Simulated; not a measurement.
# O2Cd2Br6, PBE: a self-consistent calculation at fixed positions

Program: an electronic-structure code (development build), plane waves with its own PAW datasets. The cell is a known structure type with other elements put in, then strained and with its atoms displaced. It was generated, and needn't be a real material.

## Input

Lengths are in Å, energies in eV and positions fractional. Keys for the starting density, mixing and convergence are left out.

```yaml
crystal:
  lattice:
    - [-0.023978, 3.878081, 0.015473]
    - [8.507357, -1.991416, 0.009963]
    - [3.747074, -0.057382, -8.545328]
  atoms:
    - { symbol: O, position: [0.711578, 0.461463, 0.57374] }
    - { symbol: O, position: [0.262328, 0.519651, 0.431519] }
    - { symbol: Cd, position: [0.193628, 0.391461, 0.689969] }
    - { symbol: Cd, position: [0.837224, 0.60569, 0.306028] }
    - { symbol: Br, position: [0.289867, 0.63698, 0.75934] }
    - { symbol: Br, position: [0.662942, 0.33258, 0.255688] }
    - { symbol: Br, position: [0.592918, 0.237676, 0.93562] }
    - { symbol: Br, position: [0.406532, 0.769821, 0.066882] }
    - { symbol: Br, position: [0.029986, 0.095974, 0.639224] }
    - { symbol: Br, position: [0.953894, 0.897309, 0.352006] }
kpoints:
  mp_grid: { grid: [5, 3, 2], shift: [0.5, 0.5, 0.5] }
magnetization:
  spin_polarized: false
scf:
  occupations: { method: fermi_dirac, width: 0.0131 }
  lower_state_search: "off"
hamiltonian:
  pseudopotentials: { kind: paw }
  xc: pbe
basis:
  ecutwfc: 420
```

## Result

- Free energy: -34336.0558 eV per cell, -3433.6056 eV per atom (its zero depends on the PAW datasets)
- Energy extrapolated to zero smearing: -34336.0454 eV per cell
- Valence electrons: 94
- k-points at the start of the run: 15
- Spin: not polarised

Electrons near each atom are the smooth valence density's integral over a sphere (radii in Å: O 0.95, Cd 1.40, Br 1.40). The spheres may overlap, only waves up to 11 Å⁻¹ are summed, and the values aren't ionic charges.

| Atom | Electrons |
|---|---|
| O 1 | 5.40 |
| O 2 | 5.41 |
| Cd 3 | 18.86 |
| Cd 4 | 18.76 |
| Br 5 | 5.94 |
| Br 6 | 5.87 |
| Br 7 | 5.87 |
| Br 8 | 5.88 |
| Br 9 | 5.83 |
| Br 10 | 5.85 |

Long-wave Fourier components of the smooth valence density, as its integral over the cell times exp(-iG·r), in electrons:

| h k l | d, Å | Re | Im |
|---|---|---|---|
| 0 0 1 | 8.553 | -20.0 | -0.31 |
| 0 1 0 | 7.787 | -36.1 | -1.41 |
| 0 1 1 | 7.420 | 38.2 | 0.46 |
| 0 1 -1 | 4.870 | -6.16 | 1.95 |
| 0 1 2 | 4.604 | 3.28 | -0.87 |
| 0 0 2 | 4.277 | -22.3 | -0.18 |
| 0 2 1 | 4.240 | -35.7 | -0.05 |
| 0 2 0 | 3.894 | 8.07 | 1.18 |
| 1 -1 0 | 3.770 | 4.63 | -0.81 |
| 1 0 0 | 3.756 | 9.72 | -1.50 |
| 0 2 2 | 3.710 | 14.0 | 1.13 |
| 1 -1 -1 | 3.591 | 18.1 | -2.67 |
| 1 0 1 | 3.557 | 13.8 | -1.43 |
| 1 0 -1 | 3.332 | -37.7 | 2.29 |

This state isn't known to be the ground state.
